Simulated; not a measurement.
# Os3Mn2O7, PBE +U: a self-consistent calculation at fixed positions

Program: an electronic-structure code (development build), plane waves with its own PAW datasets. The cell is a known structure type with other elements put in, at an estimated volume. It was generated, and needn't be a real material.

## Input

Lengths are in Å, energies in eV and positions fractional. Keys for the starting density, mixing and convergence are left out.

```yaml
crystal:
  lattice:
    - [0.0, 3.44050715, 0.0]
    - [3.44050715, 0.0, 0.0]
    - [1.72025307, 1.72025307, -9.07938906]
  atoms:
    - { symbol: Os, position: [0.5, 0.5, 0.0], spin: -2.0 }
    - { symbol: Os, position: [0.31578, 0.31578, 0.36844], spin: -2.0 }
    - { symbol: Os, position: [0.68422, 0.68422, 0.63156], spin: -2.0 }
    - { symbol: Mn, position: [0.0963, 0.0963, 0.8074], spin: 4.5 }
    - { symbol: Mn, position: [0.9037, 0.9037, 0.1926], spin: 4.5 }
    - { symbol: O, position: [0.0, 0.0, 0.0] }
    - { symbol: O, position: [0.1932, 0.1932, 0.6136] }
    - { symbol: O, position: [0.8068, 0.8068, 0.3864] }
    - { symbol: O, position: [0.5949, 0.0949, 0.8102] }
    - { symbol: O, position: [0.0949, 0.5949, 0.8102] }
    - { symbol: O, position: [0.4051, 0.9051, 0.1898] }
    - { symbol: O, position: [0.9051, 0.4051, 0.1898] }
kpoints:
  mp_grid: { grid: [5, 5, 2], shift: [0.0, 0.0, 0.0] }
magnetization:
  spin_polarized: true
scf:
  occupations: { method: fermi_dirac, width: 0.024 }
hamiltonian:
  pseudopotentials: { kind: paw }
  xc: pbe
  hubbard:
    projectors: all-electron-ortho-atomic
    sites: [{ species: Mn, l: d, u_eff: 4.73 }]
total_charge: -1
basis:
  ecutwfc: 420
```

## Result

- Free energy: -45871.0699 eV per cell, -3822.5892 eV per atom (its zero depends on the PAW datasets)
- Energy extrapolated to zero smearing: -45871.0617 eV per cell
- Valence electrons: 121
- k-points at the start of the run: 26 (the crystal's symmetry wasn't imposed)
- Spin: collinear
- Total spin moment of the cell: about 1.2 μB

Electrons near each atom are the smooth valence density's integral over a sphere (radii in Å: Os 1.40, Mn 1.40, O 0.95). The spheres may overlap, only waves up to 11 Å⁻¹ are summed, and the values aren't ionic charges. The spin moments are the program's own, from other spheres that don't overlap.

| Atom | Electrons | Spin moment, μB |
|---|---|---|
| Os 1 | 14.62 | 1.76 |
| Os 2 | 14.60 | -1.49 |
| Os 3 | 14.60 | -1.73 |
| Mn 4 | 18.78 | 1.42 |
| Mn 5 | 18.76 | 1.54 |
| O 6 | 5.93 | 0.09 |
| O 7 | 5.74 | -0.14 |
| O 8 | 5.74 | -0.10 |
| O 9 | 5.98 | -0.01 |
| O 10 | 5.98 | -0.01 |
| O 11 | 5.97 | 0.01 |
| O 12 | 5.97 | 0.01 |

Long-wave Fourier components of the smooth valence density, as its integral over the cell times exp(-iG·r), in electrons:

| h k l | d, Å | Re | Im |
|---|---|---|---|
| 0 0 1 | 9.079 | 10.4 | 0.00 |
| 0 0 2 | 4.540 | -17.0 | -0.01 |
| 0 1 0 | 3.380 | 7.96 | -0.03 |
| 1 0 0 | 3.380 | 7.96 | -0.03 |
| 0 1 1 | 3.380 | 7.96 | 0.03 |
| 1 0 1 | 3.380 | 7.96 | 0.03 |
| 0 0 3 | 3.026 | -1.67 | 0.02 |
| 0 1 -1 | 2.991 | -0.24 | -0.03 |
| 1 0 -1 | 2.991 | -0.24 | -0.03 |
| 0 1 2 | 2.991 | -0.24 | 0.03 |
| 1 0 2 | 2.991 | -0.24 | 0.03 |
| 0 1 -2 | 2.498 | -27.1 | 0.00 |
| 1 0 -2 | 2.498 | -27.1 | 0.00 |
| 0 1 3 | 2.498 | -27.1 | 0.00 |

A later search on this cell and these settings reached a state 3.1 meV per atom lower, so the state above isn't the ground state.
